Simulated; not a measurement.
# Se4Os2, PBE0: a self-consistent calculation at fixed positions

Program: an electronic-structure code (development build), plane waves with its own PAW datasets. The cell is a known structure type with other elements put in, at an estimated volume. It was generated, and needn't be a real material.

## Input

Lengths are in Å, energies in eV and positions fractional. Keys for the starting density, mixing and convergence are left out.

```yaml
crystal:
  lattice:
    - [6.087995, 0.0, 0.0]
    - [0.0, 6.087995, 0.0]
    - [0.0, 0.0, 4.30565]
  atoms:
    - { symbol: Se, position: [0.313, 0.313, 0.0] }
    - { symbol: Se, position: [0.187, 0.813, 0.5] }
    - { symbol: Se, position: [0.687, 0.687, 0.0] }
    - { symbol: Se, position: [0.813, 0.187, 0.5] }
    - { symbol: Os, position: [0.0, 0.0, 0.0] }
    - { symbol: Os, position: [0.5, 0.5, 0.5] }
kpoints:
  mp_grid: { grid: [2, 2, 3], shift: [0, 0, 0] }
magnetization:
  spin_polarized: false
scf:
  occupations: { method: fermi_dirac, width: 0.0183 }
hamiltonian:
  pseudopotentials: { kind: paw }
  xc: pbe0
basis:
  ecutwfc: 420
```

## Result

The hybrid ran on the mesh above. Its free energy and density were then corrected to a 3×3×4 mesh, by adding the change that a PBE run showed between the two meshes.

- Free energy: -44644.5313 eV per cell, -7440.7552 eV per atom (its zero depends on the PAW datasets)
- Valence electrons: 96
- k-points at the start of the run: 6
- Spin: not polarised

Electrons near each atom are the smooth valence density's integral over a sphere (radii in Å: Se 1.40, Os 1.40). The spheres may overlap, only waves up to 11 Å⁻¹ are summed, and the values aren't ionic charges.

| Atom | Electrons |
|---|---|
| Se 1 | 14.86 |
| Se 2 | 14.86 |
| Se 3 | 14.86 |
| Se 4 | 14.86 |
| Os 5 | 14.38 |
| Os 6 | 14.38 |

Long-wave Fourier components of the smooth valence density, as its integral over the cell times exp(-iG·r), in electrons:

| h k l | d, Å | Re | Im |
|---|---|---|---|
| 1 1 0 | 4.305 | 31.3 | 0.00 |
| 1 -1 0 | 4.305 | 31.3 | 0.00 |
| 0 1 1 | 3.515 | 2.41 | 0.00 |
| 0 1 -1 | 3.515 | 2.41 | 0.00 |
| 1 0 1 | 3.515 | 2.41 | 0.00 |
| 1 0 -1 | 3.515 | 2.41 | 0.00 |
| 1 1 1 | 3.044 | -37.1 | 0.00 |
| 1 1 -1 | 3.044 | -37.1 | 0.00 |
| 1 -1 1 | 3.044 | 37.1 | 0.00 |
| 1 -1 -1 | 3.044 | 37.1 | 0.00 |
| 0 2 0 | 3.044 | -12.3 | 0.00 |
| 2 0 0 | 3.044 | -12.3 | 0.00 |
| 1 2 0 | 2.723 | 26.6 | 0.00 |
| 1 -2 0 | 2.723 | -26.6 | 0.00 |

This state isn't known to be the ground state.
